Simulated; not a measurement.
# Ta4Mg4Ba2, PBE: a self-consistent calculation at fixed positions

Program: an electronic-structure code (development build), plane waves with its own PAW datasets. The cell is a known structure type with other elements put in, at an estimated volume. It was generated, and needn't be a real material.

## Input

Lengths are in Å, energies in eV and positions fractional. Keys for the starting density, mixing and convergence are left out.

```yaml
crystal:
  lattice:
    - [4.546138, 0.0, 0.0]
    - [0.0, 4.546138, 0.0]
    - [0.0, 0.0, 11.010746]
  atoms:
    - { symbol: Ta, position: [0.0, 0.5, 0.867] }
    - { symbol: Ta, position: [0.5, 0.0, 0.133] }
    - { symbol: Mg, position: [0.0, 0.0, 0.0] }
    - { symbol: Mg, position: [0.5, 0.5, 0.0] }
    - { symbol: Mg, position: [0.0, 0.5, 0.631] }
    - { symbol: Mg, position: [0.5, 0.0, 0.369] }
    - { symbol: Ba, position: [0.0, 0.5, 0.253] }
    - { symbol: Ba, position: [0.5, 0.0, 0.747] }
    - { symbol: Ta, position: [0.0, 0.0, 0.5] }
    - { symbol: Ta, position: [0.5, 0.5, 0.5] }
kpoints:
  mp_grid: { grid: [4, 4, 2], shift: [0.5, 0.5, 0.5] }
magnetization:
  spin_polarized: false
scf:
  occupations: { method: gaussian, width: 0.0529 }
  lower_state_search: "off"
hamiltonian:
  pseudopotentials: { kind: paw }
  xc: pbe
basis:
  ecutwfc: 420
```

## Result

- Free energy: -59309.8615 eV per cell, -5930.9861 eV per atom (its zero depends on the PAW datasets)
- Energy extrapolated to zero smearing: -59309.8475 eV per cell
- Valence electrons: 112
- k-points at the start of the run: 3
- Spin: not polarised

Electrons near each atom are the smooth valence density's integral over a sphere (radii in Å: Ta 1.40, Mg 1.40, Ba 1.40). The spheres may overlap, only waves up to 11 Å⁻¹ are summed, and the values aren't ionic charges.

| Atom | Electrons |
|---|---|
| Ta 1 | 11.16 |
| Ta 2 | 11.16 |
| Mg 3 | 9.35 |
| Mg 4 | 9.35 |
| Mg 5 | 9.51 |
| Mg 6 | 9.51 |
| Ba 7 | 7.47 |
| Ba 8 | 7.47 |
| Ta 9 | 11.10 |
| Ta 10 | 11.10 |

Long-wave Fourier components of the smooth valence density, as its integral over the cell times exp(-iG·r), in electrons:

| h k l | d, Å | Re | Im |
|---|---|---|---|
| 0 0 1 | 11.011 | -2.25 | 0.00 |
| 0 0 2 | 5.505 | 21.1 | 0.00 |
| 0 1 1 | 4.202 | 0.00 | -14.0 |
| 0 1 -1 | 4.202 | 0.00 | 14.0 |
| 1 0 1 | 4.202 | 0.00 | 14.0 |
| 1 0 -1 | 4.202 | 0.00 | -14.0 |
| 0 0 3 | 3.670 | -0.78 | 0.00 |
| 0 1 2 | 3.506 | 0.00 | -0.42 |
| 0 1 -2 | 3.506 | 0.00 | 0.42 |
| 1 0 2 | 3.506 | 0.00 | 0.42 |
| 1 0 -2 | 3.506 | 0.00 | -0.42 |
| 1 1 0 | 3.215 | -7.78 | 0.00 |
| 1 -1 0 | 3.215 | -7.78 | 0.00 |
| 1 1 1 | 3.086 | 2.01 | 0.00 |

This state isn't known to be the ground state.
